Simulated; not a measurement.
# Pr2Se2Te4P, a composed functional: a self-consistent calculation at fixed positions

Program: an electronic-structure code (development build), plane waves with its own PAW datasets. The cell is a crystal's, with a point defect. It was generated, and needn't be a real material.

## Input

Lengths are in Å, energies in eV and positions fractional. Keys for the starting density, mixing and convergence are left out.

```yaml
crystal:
  lattice:
    - [4.158086, -0.132357, 0.016997]
    - [2.467761, -13.299722, -0.342099]
    - [-0.017037, -0.119658, -4.389437]
  atoms:
    - { symbol: Pr, position: [0.158808, 0.638238, 0.731465] }
    - { symbol: Pr, position: [0.855244, 0.352695, 0.256141] }
    - { symbol: Se, position: [0.30857, 0.398646, 0.712901] }
    - { symbol: Se, position: [0.691939, 0.59158, 0.282218] }
    - { symbol: Te, position: [0.933871, 0.140013, 0.755378] }
    - { symbol: Te, position: [0.091261, 0.847433, 0.232392] }
    - { symbol: Te, position: [0.587067, 0.848462, 0.752683] }
    - { symbol: Te, position: [0.401794, 0.139547, 0.199411] }
    - { symbol: P, position: [0.488394, 0.092306, 0.756187] }
kpoints:
  mp_grid: { grid: [5, 2, 4], shift: [0.0, 0.5, 0.0] }
magnetization:
  spin_polarized: false
scf:
  occupations: { method: fermi_dirac }
  lower_state_search: "off"
hamiltonian:
  pseudopotentials: { kind: paw }
  xc: { exchange: { rpbe: 0.73, slater: 0.27 }, correlation: pbe }
basis:
  ecutwfc: 420
```

## Result

- Free energy: -53091.9178 eV per cell, -5899.1020 eV per atom (its zero depends on the PAW datasets)
- Energy extrapolated to zero smearing: -53091.3880 eV per cell
- Valence electrons: 127
- k-points at the start of the run: 20
- Spin: not polarised

Electrons near each atom are the smooth valence density's integral over a sphere (radii in Å: Pr 1.40, Se 1.40, Te 1.40, P 1.39). The spheres may overlap, only waves up to 11 Å⁻¹ are summed, and the values aren't ionic charges.

| Atom | Electrons |
|---|---|
| Pr 1 | 10.34 |
| Pr 2 | 10.36 |
| Se 3 | 15.05 |
| Se 4 | 15.05 |
| Te 5 | 14.72 |
| Te 6 | 14.04 |
| Te 7 | 14.05 |
| Te 8 | 14.62 |
| P 9 | 5.94 |

Long-wave Fourier components of the smooth valence density, as its integral over the cell times exp(-iG·r), in electrons:

| h k l | d, Å | Re | Im |
|---|---|---|---|
| 0 1 0 | 13.200 | 0.51 | -2.35 |
| 0 2 0 | 6.600 | -7.35 | -4.44 |
| 0 3 0 | 4.400 | -23.5 | -6.33 |
| 0 0 1 | 4.385 | -1.22 | 3.62 |
| 0 1 1 | 4.230 | 13.1 | 1.04 |
| 1 1 0 | 4.141 | -5.16 | -1.29 |
| 0 1 -1 | 4.095 | 4.83 | -5.14 |
| 1 0 0 | 4.064 | -2.05 | -2.86 |
| 1 2 0 | 3.848 | 1.62 | 2.59 |
| 0 2 1 | 3.747 | -8.49 | -2.06 |
| 1 -1 0 | 3.669 | 5.83 | -1.57 |
| 0 2 -1 | 3.564 | 3.31 | -2.70 |
| 1 3 0 | 3.366 | -13.4 | 1.80 |
| 0 4 0 | 3.300 | -64.5 | -10.2 |

This state isn't known to be the ground state.
